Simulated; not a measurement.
# Cl3BrBe2, revPBE: a self-consistent calculation at fixed positions

Program: an electronic-structure code (development build), plane waves with its own PAW datasets. The cell is a crystal's, with a point defect. It was generated, and needn't be a real material.

## Input

Lengths are in Å, energies in eV and positions fractional. Keys for the starting density, mixing and convergence are left out.

```yaml
crystal:
  lattice:
    - [-0.01792, -0.042877, 5.238479]
    - [5.366774, 0.000448, -0.018119]
    - [2.692762, 4.969164, -2.668522]
  atoms:
    - { symbol: Cl, position: [0.086649, 0.103169, 0.21719] }
    - { symbol: Br, position: [0.868178, 0.914351, 0.777105] }
    - { symbol: Cl, position: [0.404851, 0.342671, 0.775047] }
    - { symbol: Cl, position: [0.620729, 0.683468, 0.226666] }
    - { symbol: Be, position: [0.248314, 0.988038, 0.010161] }
    - { symbol: Be, position: [0.729196, 0.019473, 0.991743] }
kpoints:
  mp_grid: { grid: [4, 4, 4], shift: [0.0, 0.5, 0.0] }
magnetization:
  spin_polarized: false
scf:
  occupations: { method: methfessel_paxton, width: 0.0186 }
  lower_state_search: "off"
hamiltonian:
  pseudopotentials: { kind: paw }
  xc: revpbe
basis:
  ecutwfc: 420
```

## Result

- Free energy: -6228.6179 eV per cell, -1038.1030 eV per atom (its zero depends on the PAW datasets)
- Energy extrapolated to zero smearing: -6228.6179 eV per cell
- Valence electrons: 32
- k-points at the start of the run: 32
- Spin: not polarised

Electrons near each atom are the smooth valence density's integral over a sphere (radii in Å: Cl 1.28, Br 1.40, Be 1.31). The spheres may overlap, only waves up to 11 Å⁻¹ are summed, and the values aren't ionic charges.

| Atom | Electrons |
|---|---|
| Cl 1 | 6.33 |
| Br 2 | 6.30 |
| Cl 3 | 6.31 |
| Cl 4 | 6.32 |
| Be 5 | 2.34 |
| Be 6 | 2.95 |

Long-wave Fourier components of the smooth valence density, as its integral over the cell times exp(-iG·r), in electrons:

| h k l | d, Å | Re | Im |
|---|---|---|---|
| 0 0 1 | 4.947 | 5.99 | -0.35 |
| 0 1 1 | 4.718 | 6.59 | -1.03 |
| 0 1 0 | 4.717 | 5.53 | -0.36 |
| 1 0 -1 | 4.661 | -0.07 | 1.87 |
| 1 0 0 | 4.598 | -0.50 | 1.51 |
| 1 -1 -1 | 3.761 | -0.10 | 0.95 |
| 1 1 0 | 3.736 | 1.00 | 0.03 |
| 1 -1 -2 | 3.011 | -12.8 | -0.67 |
| 1 1 -1 | 2.998 | 13.0 | -0.48 |
| 1 -1 0 | 2.977 | 12.5 | 1.22 |
| 1 1 1 | 2.965 | -12.3 | 0.34 |
| 1 0 -2 | 2.812 | 0.77 | 0.08 |
| 0 1 2 | 2.810 | -0.26 | -0.14 |
| 0 1 -1 | 2.810 | -1.22 | 0.63 |

This state isn't known to be the ground state.
